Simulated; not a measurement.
# Co2K2F6, r2SCAN +U: a self-consistent calculation at fixed positions

Program: an electronic-structure code (development build), plane waves with its own PAW datasets. The cell is a known structure type with other elements put in, at an estimated volume. It was generated, and needn't be a real material.

## Input

Lengths are in Å, energies in eV and positions fractional. Keys for the starting density, mixing and convergence are left out.

```yaml
crystal:
  lattice:
    - [4.142707, 4.142707, 0.0]
    - [4.142707, -4.142707, 0.0]
    - [0.0, 0.0, 4.142707]
  atoms:
    - { symbol: Co, position: [0.0, 0.0, 0.0], spin: 3.0 }
    - { symbol: Co, position: [0.5, 0.5, 0.0], spin: -3.0 }
    - { symbol: K, position: [0.0, 0.5, 0.5] }
    - { symbol: K, position: [0.5, 0.0, 0.5] }
    - { symbol: F, position: [0.25, 0.25, 0.0] }
    - { symbol: F, position: [0.75, 0.75, 0.0] }
    - { symbol: F, position: [0.25, 0.75, 0.0] }
    - { symbol: F, position: [0.75, 0.25, 0.0] }
    - { symbol: F, position: [0.0, 0.0, 0.5] }
    - { symbol: F, position: [0.5, 0.5, 0.5] }
kpoints:
  mp_grid: { grid: [3, 3, 4], shift: [0.0, 0.0, 0.0] }
magnetization:
  spin_polarized: true
scf:
  occupations: { method: fermi_dirac }
hamiltonian:
  pseudopotentials: { kind: paw }
  xc: r2scan
  hubbard:
    projectors: all-electron-ortho-atomic
    sites: [{ species: Co, l: d, u_eff: 4.06 }]
basis:
  ecutwfc: 500
```

## Result

- Free energy: -18214.4141 eV per cell, -1821.4414 eV per atom (its zero depends on the PAW datasets)
- Energy extrapolated to zero smearing: -18214.4141 eV per cell
- Valence electrons: 94
- k-points at the start of the run: 19 (the crystal's symmetry wasn't imposed)
- Spin: collinear
- Total spin moment of the cell: about 0.0 μB

Electrons near each atom are the smooth valence density's integral over a sphere (radii in Å: Co 1.39, K 1.40, F 0.96). The spheres may overlap, only waves up to 11 Å⁻¹ are summed, and the values aren't ionic charges. The spin moments are the program's own, from other spheres that don't overlap.

| Atom | Electrons | Spin moment, μB |
|---|---|---|
| Co 1 | 16.19 | 2.68 |
| Co 2 | 16.19 | -2.68 |
| K 3 | 7.83 | 0.00 |
| K 4 | 7.83 | 0.00 |
| F 5 | 6.75 | 0.00 |
| F 6 | 6.75 | 0.00 |
| F 7 | 6.75 | 0.00 |
| F 8 | 6.75 | 0.00 |
| F 9 | 6.75 | 0.04 |
| F 10 | 6.75 | -0.04 |

Long-wave Fourier components of the smooth valence density, as its integral over the cell times exp(-iG·r), in electrons:

| h k l | d, Å | Re | Im |
|---|---|---|---|
| 0 0 1 | 4.143 | 27.8 | 0.00 |
| 1 1 0 | 4.143 | 27.8 | 0.00 |
| 1 -1 0 | 4.143 | 27.8 | 0.00 |
| 0 1 1 | 3.382 | -0.04 | 0.00 |
| 0 1 -1 | 3.382 | 0.04 | 0.00 |
| 0 2 0 | 2.929 | 23.4 | 0.00 |
| 1 1 1 | 2.929 | 23.4 | 0.00 |
| 1 1 -1 | 2.929 | 23.4 | 0.00 |
| 1 -1 1 | 2.929 | 23.4 | 0.00 |
| 1 -1 -1 | 2.929 | 23.4 | 0.00 |
| 2 0 0 | 2.929 | 23.3 | 0.00 |
| 0 2 1 | 2.392 | -14.5 | 0.00 |
| 0 2 -1 | 2.392 | -14.5 | 0.00 |
| 2 0 1 | 2.392 | -14.5 | 0.00 |

This state isn't known to be the ground state.
